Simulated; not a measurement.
# Mn4S7, PBE: a self-consistent calculation at fixed positions

Program: an electronic-structure code (development build), plane waves with its own PAW datasets. The cell is a crystal's, with a point defect. It was generated, and needn't be a real material.

## Input

Lengths are in Å, energies in eV and positions fractional. Keys for the starting density, mixing and convergence are left out.

```yaml
crystal:
  lattice:
    - [5.94829, -0.019492, -0.039399]
    - [-0.019492, 6.084823, 0.018131]
    - [-0.039399, 0.018131, 6.015114]
  atoms:
    - { symbol: Mn, position: [0.991501, 0.999159, 0.012091] }
    - { symbol: Mn, position: [0.502413, 0.000517, 0.491147] }
    - { symbol: Mn, position: [0.510408, 0.498786, 0.99959] }
    - { symbol: Mn, position: [0.01337, 0.502744, 0.507736] }
    - { symbol: S, position: [0.09927, 0.597188, 0.901498] }
    - { symbol: S, position: [0.902282, 0.104943, 0.596616] }
    - { symbol: S, position: [0.596602, 0.900856, 0.089854] }
    - { symbol: S, position: [0.608387, 0.598155, 0.597935] }
    - { symbol: S, position: [0.897996, 0.395677, 0.092963] }
    - { symbol: S, position: [0.103164, 0.902315, 0.40699] }
    - { symbol: S, position: [0.404109, 0.092561, 0.903869] }
kpoints:
  mp_grid: { grid: [3, 3, 3], shift: [0.5, 0.0, 0.0] }
magnetization:
  spin_polarized: false
scf:
  occupations: { method: gaussian, width: 0.184 }
  lower_state_search: "off"
hamiltonian:
  pseudopotentials: { kind: paw }
  xc: pbe
basis:
  ecutwfc: 420
```

## Result

- Free energy: -21905.7735 eV per cell, -1991.4340 eV per atom (its zero depends on the PAW datasets)
- Energy extrapolated to zero smearing: -21905.4979 eV per cell
- Valence electrons: 102
- k-points at the start of the run: 14
- Spin: not polarised

Electrons near each atom are the smooth valence density's integral over a sphere (radii in Å: Mn 1.40, S 1.32). The spheres may overlap, only waves up to 11 Å⁻¹ are summed, and the values aren't ionic charges.

| Atom | Electrons |
|---|---|
| Mn 1 | 14.20 |
| Mn 2 | 14.09 |
| Mn 3 | 14.11 |
| Mn 4 | 14.09 |
| S 5 | 5.40 |
| S 6 | 5.38 |
| S 7 | 5.53 |
| S 8 | 5.09 |
| S 9 | 5.42 |
| S 10 | 5.41 |
| S 11 | 5.49 |

Long-wave Fourier components of the smooth valence density, as its integral over the cell times exp(-iG·r), in electrons:

| h k l | d, Å | Re | Im |
|---|---|---|---|
| 0 1 0 | 6.085 | 4.03 | 2.90 |
| 0 0 1 | 6.015 | 4.09 | 2.23 |
| 1 0 0 | 5.948 | 3.87 | 3.80 |
| 0 1 1 | 4.290 | -1.29 | -6.30 |
| 1 -1 0 | 4.267 | -4.36 | 0.58 |
| 0 1 -1 | 4.265 | -3.55 | 2.12 |
| 1 0 -1 | 4.257 | -4.02 | 1.89 |
| 1 1 0 | 4.240 | -1.20 | -3.04 |
| 1 0 1 | 4.202 | -1.66 | -0.97 |
| 1 -1 -1 | 3.503 | 33.7 | -1.76 |
| 1 1 -1 | 3.474 | 33.7 | 1.72 |
| 1 -1 1 | 3.458 | 33.6 | 0.19 |
| 1 1 1 | 3.457 | 30.3 | 0.87 |
| 0 2 0 | 3.042 | 47.6 | -2.59 |

This state isn't known to be the ground state.
